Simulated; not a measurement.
# Zr4H4Br4, a composed functional: a self-consistent calculation at fixed positions

Program: an electronic-structure code (development build), plane waves with its own PAW datasets. The cell is a slab in vacuum. It was generated, and needn't be a real material.

## Input

Lengths are in Å, energies in eV and positions fractional. Keys for the starting density, mixing and convergence are left out.

```yaml
crystal:
  lattice:
    - [6.808613, 0.0, 0.0]
    - [0.000639, -3.973147, 0.0]
    - [0.0, 0.0, 17.491675]
  atoms:
    - { symbol: Zr, position: [0.159274, 0.472373, 0.166713] }
    - { symbol: Zr, position: [0.152672, 0.527962, 0.396099] }
    - { symbol: Zr, position: [0.838869, 0.995379, 0.05155] }
    - { symbol: Zr, position: [0.836265, 0.996154, 0.289573] }
    - { symbol: H, position: [0.997871, 0.052243, 0.170332] }
    - { symbol: H, position: [0.009065, 0.996496, 0.392652] }
    - { symbol: H, position: [0.994785, 0.531998, 0.061162] }
    - { symbol: H, position: [0.030681, 0.48081, 0.295281] }
    - { symbol: Br, position: [0.675629, 0.498198, 0.167115] }
    - { symbol: Br, position: [0.679019, 0.53368, 0.399932] }
    - { symbol: Br, position: [0.310429, 0.983016, 0.056851] }
    - { symbol: Br, position: [0.299248, 0.982665, 0.278658] }
kpoints:
  mp_grid: { grid: [3, 5, 1], shift: [0.5, 0.0, 0.0] }
magnetization:
  spin_polarized: false
scf:
  occupations: { method: fermi_dirac }
  lower_state_search: "off"
hamiltonian:
  pseudopotentials: { kind: paw }
  xc: { exchange: { b88: 0.19, pbe: 0.81 }, correlation: pbesol }
basis:
  ecutwfc: 420
```

## Result

- Free energy: -28009.6018 eV per cell, -2334.1335 eV per atom (its zero depends on the PAW datasets)
- Energy extrapolated to zero smearing: -28009.3624 eV per cell
- Valence electrons: 80
- k-points at the start of the run: 8
- Spin: not polarised

Electrons near each atom are the smooth valence density's integral over a sphere (radii in Å: Zr 1.40, H 0.66, Br 1.40). The spheres may overlap, only waves up to 11 Å⁻¹ are summed, and the values aren't ionic charges.

| Atom | Electrons |
|---|---|
| Zr 1 | 9.87 |
| Zr 2 | 9.88 |
| Zr 3 | 9.77 |
| Zr 4 | 9.82 |
| H 5 | 0.66 |
| H 6 | 0.66 |
| H 7 | 0.65 |
| H 8 | 0.67 |
| Br 9 | 6.07 |
| Br 10 | 6.04 |
| Br 11 | 6.05 |
| Br 12 | 6.12 |

Long-wave Fourier components of the smooth valence density, as its integral over the cell times exp(-iG·r), in electrons:

| h k l | d, Å | Re | Im |
|---|---|---|---|
| 0 0 1 | 17.492 | 8.15 | -54.0 |
| 0 0 2 | 8.746 | -6.23 | -1.66 |
| 1 0 0 | 6.809 | 16.6 | -0.26 |
| 1 0 1 | 6.345 | 0.08 | -8.86 |
| 1 0 -1 | 6.345 | 2.40 | 13.7 |
| 0 0 3 | 5.831 | 8.22 | -16.2 |
| 1 0 2 | 5.372 | -1.57 | 2.14 |
| 1 0 -2 | 5.372 | -1.14 | 0.74 |
| 1 0 3 | 4.429 | 1.65 | 1.95 |
| 1 0 -3 | 4.429 | 4.77 | 9.41 |
| 0 0 4 | 4.373 | -7.33 | -5.01 |
| 0 1 0 | 3.973 | 0.18 | 1.98 |
| 0 1 1 | 3.874 | 11.2 | -0.32 |
| 0 1 -1 | 3.874 | 9.75 | -3.46 |

This state isn't known to be the ground state.
